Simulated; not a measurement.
# Bi2Cl4Cu2S2, HSE06: a self-consistent calculation at fixed positions

Program: an electronic-structure code (development build), plane waves with its own PAW datasets. The cell matches entry 1537244 of the Crystallography Open Database, at 1.028 times its volume per atom.

## Input

Lengths are in Å, energies in eV and positions fractional. Keys for the starting density, mixing and convergence are left out.

```yaml
crystal:
  lattice:
    - [4.006032, 0.0, 0.0]
    - [2.003016, -6.452648, 0.0]
    - [0.0, 0.0, -8.677212]
  atoms:
    - { symbol: Bi, position: [0.2997, 0.4006, 0.75] }
    - { symbol: Bi, position: [0.7003, 0.5994, 0.25] }
    - { symbol: Cl, position: [0.35239, 0.29522, 0.43825] }
    - { symbol: Cl, position: [0.64761, 0.70478, 0.93825] }
    - { symbol: Cl, position: [0.64761, 0.70478, 0.56175] }
    - { symbol: Cl, position: [0.35239, 0.29522, 0.06175] }
    - { symbol: Cu, position: [0.0, 0.0, 0.5] }
    - { symbol: Cu, position: [0.0, 0.0, 0.0] }
    - { symbol: S, position: [0.93727, 0.12546, 0.75] }
    - { symbol: S, position: [0.06273, 0.87454, 0.25] }
kpoints:
  mp_grid: { grid: [3, 2, 1], shift: [0, 0, 0] }
magnetization:
  spin_polarized: false
scf:
  occupations: { method: fermi_dirac, width: 0.0309 }
hamiltonian:
  pseudopotentials: { kind: paw }
  xc: hse06
basis:
  ecutwfc: 420
```

## Result

The hybrid ran on the mesh above. Its free energy and density were then corrected to a 5×3×2 mesh, by adding the change that a PBE run showed between the two meshes.

- Free energy: -44181.0079 eV per cell, -4418.1008 eV per atom (its zero depends on the PAW datasets)
- Valence electrons: 108
- k-points at the start of the run: 4
- Spin: not polarised

Electrons near each atom are the smooth valence density's integral over a sphere (radii in Å: Bi 1.40, Cl 1.28, Cu 1.40, S 1.32). The spheres may overlap, only waves up to 11 Å⁻¹ are summed, and the values aren't ionic charges.

| Atom | Electrons |
|---|---|
| Bi 1 | 12.53 |
| Bi 2 | 12.53 |
| Cl 3 | 6.20 |
| Cl 4 | 6.20 |
| Cl 5 | 6.20 |
| Cl 6 | 6.20 |
| Cu 7 | 18.36 |
| Cu 8 | 18.36 |
| S 9 | 5.37 |
| S 10 | 5.37 |

Long-wave Fourier components of the smooth valence density, as its integral over the cell times exp(-iG·r), in electrons:

| h k l | d, Å | Re | Im |
|---|---|---|---|
| 0 1 0 | 6.453 | 15.5 | 0.00 |
| 0 1 1 | 5.178 | 11.8 | 0.00 |
| 0 1 -1 | 5.178 | -11.8 | 0.00 |
| 0 0 2 | 4.339 | 18.6 | 0.00 |
| 1 0 0 | 3.826 | 21.7 | 0.00 |
| 1 1 0 | 3.826 | 21.7 | 0.00 |
| 0 1 2 | 3.600 | 38.0 | 0.00 |
| 0 1 -2 | 3.600 | 38.0 | 0.00 |
| 1 0 1 | 3.501 | 9.44 | 0.00 |
| 1 0 -1 | 3.501 | -9.44 | 0.00 |
| 1 1 1 | 3.501 | -9.44 | 0.00 |
| 1 1 -1 | 3.501 | 9.44 | 0.00 |
| 0 2 0 | 3.226 | 22.3 | 0.00 |
| 0 2 1 | 3.024 | -6.73 | 0.00 |

This state isn't known to be the ground state.
